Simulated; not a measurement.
# CuZr2Sb3, PBE: a self-consistent calculation at fixed positions

Program: an electronic-structure code (development build), plane waves with its own PAW datasets. The cell is strained, with displaced atoms. It was generated, and needn't be a real material.

## Input

Lengths are in Å, energies in eV and positions fractional. Keys for the starting density, mixing and convergence are left out.

```yaml
crystal:
  lattice:
    - [3.868083, 0.008507, 0.029004]
    - [0.008507, 3.960958, -0.011288]
    - [0.064017, -0.024915, 8.565734]
  atoms:
    - { symbol: Cu, position: [0.989102, 0.996831, 0.999693] }
    - { symbol: Zr, position: [0.989199, 0.500526, 0.727739] }
    - { symbol: Zr, position: [0.494288, 0.988132, 0.268177] }
    - { symbol: Sb, position: [0.509845, 0.515027, 0.993803] }
    - { symbol: Sb, position: [0.995691, 0.491157, 0.378964] }
    - { symbol: Sb, position: [0.518892, 0.99376, 0.614268] }
kpoints:
  mp_grid: { grid: [5, 5, 2], shift: [0.0, 0.5, 0.0] }
magnetization:
  spin_polarized: false
scf:
  occupations: { method: fermi_dirac, width: 0.024 }
  lower_state_search: "off"
hamiltonian:
  pseudopotentials: { kind: paw }
  xc: pbe
basis:
  ecutwfc: 420
```

## Result

- Free energy: -34448.9484 eV per cell, -5741.4914 eV per atom (its zero depends on the PAW datasets)
- Energy extrapolated to zero smearing: -34448.9448 eV per cell
- Valence electrons: 88
- k-points at the start of the run: 26
- Spin: not polarised

Electrons near each atom are the smooth valence density's integral over a sphere (radii in Å: Cu 1.40, Zr 1.40, Sb 1.40). The spheres may overlap, only waves up to 11 Å⁻¹ are summed, and the values aren't ionic charges.

| Atom | Electrons |
|---|---|
| Cu 1 | 18.49 |
| Zr 2 | 10.07 |
| Zr 3 | 10.03 |
| Sb 4 | 13.22 |
| Sb 5 | 13.29 |
| Sb 6 | 13.28 |

Long-wave Fourier components of the smooth valence density, as its integral over the cell times exp(-iG·r), in electrons:

| h k l | d, Å | Re | Im |
|---|---|---|---|
| 0 0 1 | 8.565 | 8.90 | 0.11 |
| 0 0 2 | 4.282 | 13.9 | 0.62 |
| 0 1 0 | 3.961 | 5.33 | 1.78 |
| 1 0 0 | 3.868 | 5.39 | 3.56 |
| 0 1 -1 | 3.603 | 5.58 | 2.06 |
| 0 1 1 | 3.587 | 5.22 | 0.60 |
| 1 0 1 | 3.545 | 4.19 | 0.52 |
| 1 0 -1 | 3.505 | 6.92 | 0.65 |
| 0 1 -2 | 2.916 | 5.78 | 15.7 |
| 0 1 2 | 2.899 | 7.14 | -14.2 |
| 1 0 2 | 2.892 | 5.99 | 15.1 |
| 0 0 3 | 2.855 | 37.1 | 1.89 |
| 1 0 -2 | 2.849 | 4.24 | -12.0 |
| 1 1 0 | 2.773 | -4.97 | -1.02 |

This state isn't known to be the ground state.
